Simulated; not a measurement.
# LaFeGe3, r2SCAN: a self-consistent calculation at fixed positions

Program: an electronic-structure code (development build), plane waves with its own PAW datasets. The cell is strained, with displaced atoms. It was generated, and needn't be a real material.

## Input

Lengths are in Å, energies in eV and positions fractional. Keys for the starting density, mixing and convergence are left out.

```yaml
crystal:
  lattice:
    - [0.009966, 4.350748, -0.023836]
    - [4.488049, 0.009966, 0.066116]
    - [2.173498, 2.207579, -4.767888]
  atoms:
    - { symbol: La, position: [0.984665, 0.963963, 0.998079] }
    - { symbol: Fe, position: [0.663857, 0.656426, 0.696878] }
    - { symbol: Ge, position: [0.428121, 0.412116, 0.127719] }
    - { symbol: Ge, position: [0.735567, 0.259684, 0.511496] }
    - { symbol: Ge, position: [0.189501, 0.749883, 0.511756] }
kpoints:
  mp_grid: { grid: [5, 5, 4], shift: [0.5, 0.0, 0.0] }
magnetization:
  spin_polarized: false
scf:
  occupations: { method: fermi_dirac, width: 0.0122 }
  lower_state_search: "off"
hamiltonian:
  pseudopotentials: { kind: paw }
  xc: r2scan
basis:
  ecutwfc: 500
```

## Result

- Free energy: -23660.4840 eV per cell, -4732.0968 eV per atom (its zero depends on the PAW datasets)
- Energy extrapolated to zero smearing: -23660.4837 eV per cell
- Valence electrons: 69
- k-points at the start of the run: 51
- Spin: not polarised

Electrons near each atom are the smooth valence density's integral over a sphere (radii in Å: La 1.40, Fe 1.40, Ge 1.40). The spheres may overlap, only waves up to 11 Å⁻¹ are summed, and the values aren't ionic charges.

| Atom | Electrons |
|---|---|
| La 1 | 8.26 |
| Fe 2 | 16.54 |
| Ge 3 | 13.25 |
| Ge 4 | 13.04 |
| Ge 5 | 13.26 |

Long-wave Fourier components of the smooth valence density, as the integral over the cell of the density times exp(-iG·r), in electrons:

| h k l | d, Å | Re | Im |
|---|---|---|---|
| 0 0 1 | 4.787 | -12.9 | 6.49 |
| 0 1 0 | 4.111 | -11.7 | 6.66 |
| 0 1 1 | 4.016 | -12.4 | -6.46 |
| 1 0 1 | 3.978 | -16.2 | -6.20 |
| 1 0 0 | 3.944 | -7.83 | 7.79 |
| 1 1 1 | 3.131 | 6.07 | -0.49 |
| 1 -1 0 | 3.116 | 6.79 | -7.32 |
| 1 -1 1 | 2.647 | 23.2 | 6.24 |
| 0 1 -1 | 2.639 | 11.9 | -5.37 |
| 1 1 0 | 2.636 | 20.4 | 2.52 |
| 1 1 2 | 2.604 | 25.2 | 7.29 |
| 1 0 2 | 2.587 | 11.6 | 4.90 |
| 1 -1 -1 | 2.577 | 22.2 | 1.42 |
| 0 1 2 | 2.564 | 7.80 | 5.19 |

This state isn't known to be the ground state. Spin polarisation was switched off, and a magnetic state may lie much lower.
